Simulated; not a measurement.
# Ga4P4, a composed functional: a self-consistent calculation at fixed positions

Program: an electronic-structure code (development build), plane waves with its own PAW datasets. The cell is strained, with displaced atoms. It was generated, and needn't be a real material.

## Input

Lengths are in Å, energies in eV and positions fractional. Keys for the starting density, mixing and convergence are left out.

```yaml
crystal:
  lattice:
    - [-2.713562, 5.602711, 2.833814]
    - [2.746007, -2.754834, 5.607031]
    - [2.820997, 2.850023, 0.0101]
  atoms:
    - { symbol: Ga, position: [0.994573, 0.00032, 0.003604] }
    - { symbol: Ga, position: [0.000343, 0.490126, 0.503994] }
    - { symbol: Ga, position: [0.506124, 0.752011, 0.746602] }
    - { symbol: Ga, position: [0.495571, 0.249116, 0.256672] }
    - { symbol: P, position: [0.120497, 0.187306, 0.44382] }
    - { symbol: P, position: [0.12129, 0.686241, 0.954055] }
    - { symbol: P, position: [0.623755, 0.93547, 0.172256] }
    - { symbol: P, position: [0.624107, 0.436175, 0.681335] }
kpoints:
  mp_grid: { grid: [3, 3, 5], shift: [0.5, 0.5, 0.0] }
magnetization:
  spin_polarized: false
scf:
  occupations: { method: fermi_dirac, width: 0.0792 }
  lower_state_search: "off"
hamiltonian:
  pseudopotentials: { kind: paw }
  xc: { exchange: { b88: 0.84, pbe: 0.16 }, correlation: pbe }
basis:
  ecutwfc: 420
```

## Result

- Free energy: -18200.8537 eV per cell, -2275.1067 eV per atom (its zero depends on the PAW datasets)
- Energy extrapolated to zero smearing: -18200.8537 eV per cell
- Valence electrons: 72
- k-points at the start of the run: 23
- Spin: not polarised

Electrons near each atom are the smooth valence density's integral over a sphere (radii in Å: Ga 1.40, P 1.39). The spheres may overlap, only waves up to 11 Å⁻¹ are summed, and the values aren't ionic charges.

| Atom | Electrons |
|---|---|
| Ga 1 | 12.07 |
| Ga 2 | 12.10 |
| Ga 3 | 12.06 |
| Ga 4 | 12.05 |
| P 5 | 4.60 |
| P 6 | 4.52 |
| P 7 | 4.58 |
| P 8 | 4.55 |

Long-wave Fourier components of the smooth valence density, as its integral over the cell times exp(-iG·r), in electrons:

| h k l | d, Å | Re | Im |
|---|---|---|---|
| 0 1 0 | 6.740 | 0.19 | -0.74 |
| 1 0 0 | 6.435 | 0.12 | 0.60 |
| 1 -1 0 | 5.068 | 0.53 | 1.14 |
| 1 1 0 | 4.328 | -0.89 | -0.29 |
| 1 0 1 | 3.841 | -0.26 | 0.28 |
| 0 0 1 | 3.816 | -0.45 | -0.06 |
| 1 -1 1 | 3.406 | -0.41 | -0.14 |
| 0 1 1 | 3.389 | 0.47 | 0.83 |
| 0 2 0 | 3.370 | -0.11 | 1.32 |
| 1 1 1 | 3.272 | 37.7 | 8.67 |
| 0 1 -1 | 3.256 | 37.7 | 9.67 |
| 2 0 0 | 3.218 | 37.8 | -7.94 |
| 1 -2 0 | 3.199 | 37.4 | 7.47 |
| 2 -1 0 | 3.099 | -1.04 | 1.29 |

This state isn't known to be the ground state.
